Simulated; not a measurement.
# Zn2P2Yb, PBE with spin-orbit coupling: a self-consistent calculation at fixed positions

Program: an electronic-structure code (development build), plane waves with its own PAW datasets. The cell is strained, with displaced atoms. It was generated, and needn't be a real material.

## Input

Lengths are in Å, energies in eV and positions fractional. Keys for the starting density, mixing and convergence are left out.

```yaml
crystal:
  lattice:
    - [1.957515, 3.487629, 0.003091]
    - [-2.125073, 3.584369, 0.060218]
    - [-0.095482, 0.061091, 6.800413]
  atoms:
    - { symbol: Zn, position: [0.318955, 0.323562, 0.639666] }
    - { symbol: Zn, position: [0.651283, 0.652405, 0.358666] }
    - { symbol: P, position: [0.331128, 0.334058, 0.251962] }
    - { symbol: P, position: [0.694355, 0.663902, 0.732066] }
    - { symbol: Yb, position: [0.990519, 0.010755, 0.004512] }
kpoints:
  mp_grid: { grid: [5, 5, 3], shift: [0.0, 0.0, 0.5] }
magnetization:
  noncollinear: true
  spin_orbit: true
scf:
  occupations: { method: fermi_dirac }
hamiltonian:
  pseudopotentials: { kind: paw_fr }
  xc: pbe
basis:
  ecutwfc: 420
```

## Result

- Free energy: -21963.9144 eV per cell, -4392.7829 eV per atom (its zero depends on the PAW datasets)
- Energy extrapolated to zero smearing: -21963.8553 eV per cell
- Valence electrons: 58
- k-points at the start of the run: 38
- Spin: spinor wavefunctions, with every site's spin moment under 0.01 μB

Electrons near each atom are the smooth valence density's integral over a sphere (radii in Å: Zn 1.40, P 1.39, Yb 1.40). The spheres may overlap, only waves up to 11 Å⁻¹ are summed, and the values aren't ionic charges.

| Atom | Electrons |
|---|---|
| Zn 1 | 11.36 |
| Zn 2 | 11.33 |
| P 3 | 4.65 |
| P 4 | 4.67 |
| Yb 5 | 22.01 |

Long-wave Fourier components of the smooth valence density, as its integral over the cell times exp(-iG·r), in electrons:

| h k l | d, Å | Re | Im |
|---|---|---|---|
| 0 0 1 | 6.798 | 7.35 | -0.72 |
| 0 1 0 | 3.606 | 6.03 | -1.95 |
| 1 1 0 | 3.533 | 6.39 | -1.40 |
| 1 0 0 | 3.462 | 6.69 | 0.39 |
| 0 0 2 | 3.399 | 9.48 | -1.51 |
| 0 1 1 | 3.230 | 30.7 | -0.47 |
| 1 1 1 | 3.157 | 14.1 | -1.80 |
| 0 1 -1 | 3.143 | 14.6 | -1.24 |
| 1 1 -1 | 3.113 | 30.3 | 3.49 |
| 1 0 -1 | 3.104 | 14.3 | 0.45 |
| 1 0 1 | 3.067 | 29.9 | 2.29 |
| 0 1 2 | 2.515 | 4.67 | -2.64 |
| 1 1 2 | 2.470 | 29.4 | 1.65 |
| 1 0 -2 | 2.444 | 28.8 | 2.72 |

This state isn't known to be the ground state.
